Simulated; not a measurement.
# WRe2S4, a composed functional: a self-consistent calculation at fixed positions

Program: an electronic-structure code (development build), plane waves with its own PAW datasets. The cell is a known structure type with other elements put in, at an estimated volume. It was generated, and needn't be a real material.

## Input

Lengths are in Å, energies in eV and positions fractional. Keys for the starting density, mixing and convergence are left out.

```yaml
crystal:
  lattice:
    - [0.0, 5.553564, 0.0]
    - [5.553564, 0.0, 0.0]
    - [2.776782, 2.776782, -5.135405]
  atoms:
    - { symbol: W, position: [0.0, 0.0, 0.0] }
    - { symbol: Re, position: [0.0, 0.5, 0.0] }
    - { symbol: Re, position: [0.5, 0.0, 0.0] }
    - { symbol: S, position: [0.357, 0.357, 0.7622] }
    - { symbol: S, position: [0.643, 0.1192, 0.2378] }
    - { symbol: S, position: [0.8808, 0.8808, 0.7622] }
    - { symbol: S, position: [0.1192, 0.643, 0.2378] }
kpoints:
  mp_grid: { grid: [4, 4, 4], shift: [0.0, 0.0, 0.5] }
magnetization:
  spin_polarized: false
scf:
  occupations: { method: gaussian, width: 0.1615 }
  lower_state_search: "off"
hamiltonian:
  pseudopotentials: { kind: paw }
  xc: { exchange: { rpw86: 0.74, rpbe: 0.26 }, correlation: pbe }
basis:
  ecutwfc: 420
```

## Result

- Free energy: -35949.7120 eV per cell, -5135.6731 eV per atom (its zero depends on the PAW datasets)
- Energy extrapolated to zero smearing: -35949.6693 eV per cell
- Valence electrons: 68
- k-points at the start of the run: 11
- Spin: not polarised

Electrons near each atom are the smooth valence density's integral over a sphere (radii in Å: W 1.40, Re 1.40, S 1.32). The spheres may overlap, only waves up to 11 Å⁻¹ are summed, and the values aren't ionic charges.

| Atom | Electrons |
|---|---|
| W 1 | 13.21 |
| Re 2 | 13.93 |
| Re 3 | 13.93 |
| S 4 | 5.75 |
| S 5 | 5.75 |
| S 6 | 5.75 |
| S 7 | 5.75 |

Long-wave Fourier components of the smooth valence density, as its integral over the cell times exp(-iG·r), in electrons:

| h k l | d, Å | Re | Im |
|---|---|---|---|
| 0 0 1 | 5.135 | 36.2 | 0.00 |
| 0 1 0 | 4.885 | 11.7 | 0.00 |
| 0 1 1 | 4.885 | 11.7 | 0.00 |
| 1 0 0 | 4.885 | 11.7 | 0.00 |
| 1 0 1 | 4.885 | 11.7 | 0.00 |
| 1 1 1 | 3.927 | -11.2 | 0.00 |
| 1 -1 0 | 3.927 | -11.2 | 0.00 |
| 1 1 0 | 3.119 | -9.40 | 11.0 |
| 1 1 2 | 3.119 | -9.40 | -11.0 |
| 1 -1 1 | 3.119 | -9.40 | 11.0 |
| 1 -1 -1 | 3.119 | -9.40 | -11.0 |
| 0 1 2 | 2.914 | 6.64 | 0.00 |
| 0 1 -1 | 2.914 | 6.64 | 0.00 |
| 1 0 2 | 2.914 | 6.64 | 0.00 |

This state isn't known to be the ground state.
